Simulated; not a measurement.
# AuCrSe2, a composed functional: a self-consistent calculation at fixed positions

Program: an electronic-structure code (development build), plane waves with its own PAW datasets. The cell is a known structure type with other elements put in, then strained and with its atoms displaced. It was generated, and needn't be a real material.

## Input

Lengths are in Å, energies in eV and positions fractional. Keys for the starting density, mixing and convergence are left out.

```yaml
crystal:
  lattice:
    - [1.792437, 3.118608, -0.026753]
    - [-1.827438, 3.138816, -0.027171]
    - [-1.814911, 0.989042, 7.496115]
  atoms:
    - { symbol: Au, position: [0.786228, 0.360723, 0.517553] }
    - { symbol: Cr, position: [0.333678, 0.347995, 0.999939], spin: 3.0 }
    - { symbol: Se, position: [0.957548, 0.130236, 0.839882] }
    - { symbol: Se, position: [0.715629, 0.53668, 0.180076] }
kpoints:
  mp_grid: { grid: [4, 4, 1], shift: [0, 0, 0] }
magnetization:
  spin_polarized: true
scf:
  occupations: { method: fermi_dirac, width: 0.0279 }
hamiltonian:
  pseudopotentials: { kind: paw }
  xc:
    exchange: pbe
    correlation: pbe
    exx: { coeff: 0.477, omega: 0.288 }
basis:
  ecutwfc: 420
```

## Result

The hybrid ran on the mesh above. Its free energy and density were then corrected to a 6×6×3 mesh, by adding the change that a PBE run showed between the two meshes.

- Free energy: -27477.5251 eV per cell, -6869.3813 eV per atom (its zero depends on the PAW datasets)
- Valence electrons: 65
- k-points at the start of the run: 10
- Spin: collinear
- Total spin moment of the cell: about 3.0 μB

Electrons near each atom are the smooth valence density's integral over a sphere (radii in Å: Au 1.40, Cr 1.40, Se 1.40). The spheres may overlap, only waves up to 11 Å⁻¹ are summed, and the values aren't ionic charges. The spin moments are the program's own, from other spheres that don't overlap.

| Atom | Electrons | Spin moment, μB |
|---|---|---|
| Au 1 | 17.82 | 0.00 |
| Cr 2 | 13.54 | 2.87 |
| Se 3 | 15.42 | -0.09 |
| Se 4 | 15.28 | -0.10 |

Long-wave Fourier components of the smooth valence density, as its integral over the cell times exp(-iG·r), in electrons:

| h k l | d, Å | Re | Im |
|---|---|---|---|
| 0 0 1 | 7.505 | 9.86 | 1.01 |
| 0 0 2 | 3.752 | 10.9 | -1.40 |
| 0 1 1 | 3.114 | 11.9 | 13.6 |
| 1 1 0 | 3.106 | 12.6 | -17.9 |
| 1 0 0 | 3.085 | 6.27 | 17.2 |
| 0 1 0 | 3.039 | -16.2 | -22.3 |
| 1 0 -1 | 3.011 | -8.66 | -24.7 |
| 1 1 1 | 3.001 | -10.0 | 18.9 |
| 1 1 -1 | 2.754 | -1.73 | 1.08 |
| 0 1 2 | 2.738 | -1.68 | 1.99 |
| 1 0 1 | 2.718 | 3.11 | -1.68 |
| 0 1 -1 | 2.591 | -7.80 | -15.5 |
| 1 0 -2 | 2.574 | -11.8 | -14.4 |
| 1 1 2 | 2.549 | -5.61 | 14.3 |

This state isn't known to be the ground state.
